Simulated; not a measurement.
# MnAl2, PBE: a self-consistent calculation at fixed positions

Program: an electronic-structure code (development build), plane waves with its own PAW datasets. The cell is a known structure type with other elements put in, at an estimated volume. It was generated, and needn't be a real material.

## Input

Lengths are in Å, energies in eV and positions fractional. Keys for the starting density, mixing and convergence are left out.

```yaml
crystal:
  lattice:
    - [0.0, 2.926914, 2.926914]
    - [2.926914, 0.0, 2.926914]
    - [2.926914, 2.926914, 0.0]
  atoms:
    - { symbol: Mn, position: [0.0, 0.0, 0.0] }
    - { symbol: Al, position: [0.25, 0.25, 0.25] }
    - { symbol: Al, position: [0.75, 0.75, 0.75] }
kpoints:
  mp_grid: { grid: [5, 5, 5], shift: [0.0, 0.0, 0.0] }
magnetization:
  spin_polarized: false
scf:
  occupations: { method: gaussian, width: 0.0215 }
  lower_state_search: "off"
hamiltonian:
  pseudopotentials: { kind: paw }
  xc: pbe
basis:
  ecutwfc: 420
```

## Result

- Free energy: -4973.0068 eV per cell, -1657.6689 eV per atom (its zero depends on the PAW datasets)
- Energy extrapolated to zero smearing: -4973.0058 eV per cell
- Valence electrons: 21
- k-points at the start of the run: 10
- Spin: not polarised

Electrons near each atom are the smooth valence density's integral over a sphere (radii in Å: Mn 1.40, Al 1.40). The spheres may overlap, only waves up to 11 Å⁻¹ are summed, and the values aren't ionic charges.

| Atom | Electrons |
|---|---|
| Mn 1 | 14.76 |
| Al 2 | 2.23 |
| Al 3 | 2.23 |

Long-wave Fourier components of the smooth valence density, as its integral over the cell times exp(-iG·r), in electrons:

| h k l | d, Å | Re | Im |
|---|---|---|---|
| 0 0 1 | 3.380 | 11.2 | 0.00 |
| 0 1 0 | 3.380 | 11.2 | 0.00 |
| 1 0 0 | 3.380 | 11.2 | 0.00 |
| 1 1 1 | 3.380 | 11.2 | 0.00 |
| 0 1 1 | 2.927 | 9.42 | 0.00 |
| 1 0 1 | 2.927 | 9.42 | 0.00 |
| 1 1 0 | 2.927 | 9.42 | 0.00 |
| 0 1 -1 | 2.070 | 7.53 | 0.00 |
| 1 0 -1 | 2.070 | 7.53 | 0.00 |
| 1 1 2 | 2.070 | 7.53 | 0.00 |
| 1 2 1 | 2.070 | 7.53 | 0.00 |
| 1 -1 0 | 2.070 | 7.53 | 0.00 |
| 2 1 1 | 2.070 | 7.53 | 0.00 |
| 0 1 2 | 1.765 | 6.46 | 0.00 |

This state isn't known to be the ground state.
